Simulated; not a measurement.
# Na2P2F10, r2SCAN: a self-consistent calculation at fixed positions

Program: an electronic-structure code (development build), plane waves with its own PAW datasets. The cell is a known structure type with other elements put in, at an estimated volume, with no exact symmetry. It was generated, and needn't be a real material.

## Input

Lengths are in Å, energies in eV and positions fractional. Keys for the starting density, mixing and convergence are left out.

```yaml
crystal:
  lattice:
    - [3.94140395, 3.85545943, -0.22300099]
    - [3.99248699, -3.90789818, -0.12269899]
    - [4.00698204, 0.06468592, -7.39717458]
  atoms:
    - { symbol: Na, position: [0.760987, 0.260997, 0.489151] }
    - { symbol: Na, position: [0.210096, 0.792188, 0.985377] }
    - { symbol: P, position: [0.856753, 0.626167, 0.76191] }
    - { symbol: P, position: [0.599319, 0.893101, 0.289688] }
    - { symbol: F, position: [0.021821, 0.40098, 0.268837] }
    - { symbol: F, position: [0.446318, 0.108234, 0.744895] }
    - { symbol: F, position: [0.888328, 0.824715, 0.582575] }
    - { symbol: F, position: [0.883996, 0.922404, 0.111344] }
    - { symbol: F, position: [0.085892, 0.551852, 0.848688] }
    - { symbol: F, position: [0.568886, 0.081255, 0.351164] }
    - { symbol: F, position: [0.781809, 0.371664, 0.754128] }
    - { symbol: F, position: [0.349171, 0.822302, 0.215482] }
    - { symbol: F, position: [0.520682, 0.499357, 0.976341] }
    - { symbol: F, position: [0.547058, 0.526759, 0.47228] }
kpoints:
  mp_grid: { grid: [4, 4, 3], shift: [0.5, 0.0, 0.0] }
magnetization:
  spin_polarized: false
scf:
  occupations: { method: fermi_dirac }
  lower_state_search: "off"
hamiltonian:
  pseudopotentials: { kind: paw }
  xc: r2scan
basis:
  ecutwfc: 500
```

## Result

- Free energy: -12589.1189 eV per cell, -899.2228 eV per atom (its zero depends on the PAW datasets)
- Energy extrapolated to zero smearing: -12589.0055 eV per cell
- Valence electrons: 98
- k-points at the start of the run: 24
- Spin: not polarised

Electrons near each atom are the smooth valence density's integral over a sphere (radii in Å: Na 1.40, P 1.39, F 0.96). The spheres may overlap, only waves up to 11 Å⁻¹ are summed, and the values aren't ionic charges.

| Atom | Electrons |
|---|---|
| Na 1 | 9.50 |
| Na 2 | 8.58 |
| P 3 | 8.67 |
| P 4 | 8.48 |
| F 5 | 6.75 |
| F 6 | 6.70 |
| F 7 | 6.90 |
| F 8 | 6.77 |
| F 9 | 6.75 |
| F 10 | 7.04 |
| F 11 | 6.87 |
| F 12 | 6.66 |
| F 13 | 6.64 |
| F 14 | 6.65 |

Long-wave Fourier components of the smooth valence density, as its integral over the cell times exp(-iG·r), in electrons:

| h k l | d, Å | Re | Im |
|---|---|---|---|
| 0 0 1 | 7.214 | -0.65 | -0.61 |
| 1 0 1 | 5.240 | 2.78 | -16.3 |
| 0 1 1 | 5.237 | 1.96 | 3.85 |
| 0 1 0 | 5.181 | -5.22 | 5.62 |
| 1 0 0 | 5.058 | -3.61 | 12.6 |
| 1 1 1 | 3.966 | 0.32 | -1.21 |
| 1 -1 0 | 3.881 | -21.0 | -8.47 |
| 1 0 2 | 3.722 | 0.04 | -4.79 |
| 0 1 2 | 3.674 | 4.01 | -5.55 |
| 0 1 -1 | 3.616 | -5.82 | 24.7 |
| 0 0 2 | 3.607 | -1.47 | 6.68 |
| 1 1 2 | 3.550 | 37.0 | 2.10 |
| 1 0 -1 | 3.532 | 9.15 | -22.5 |
| 1 -1 1 | 3.455 | 18.1 | 1.04 |

This state isn't known to be the ground state.
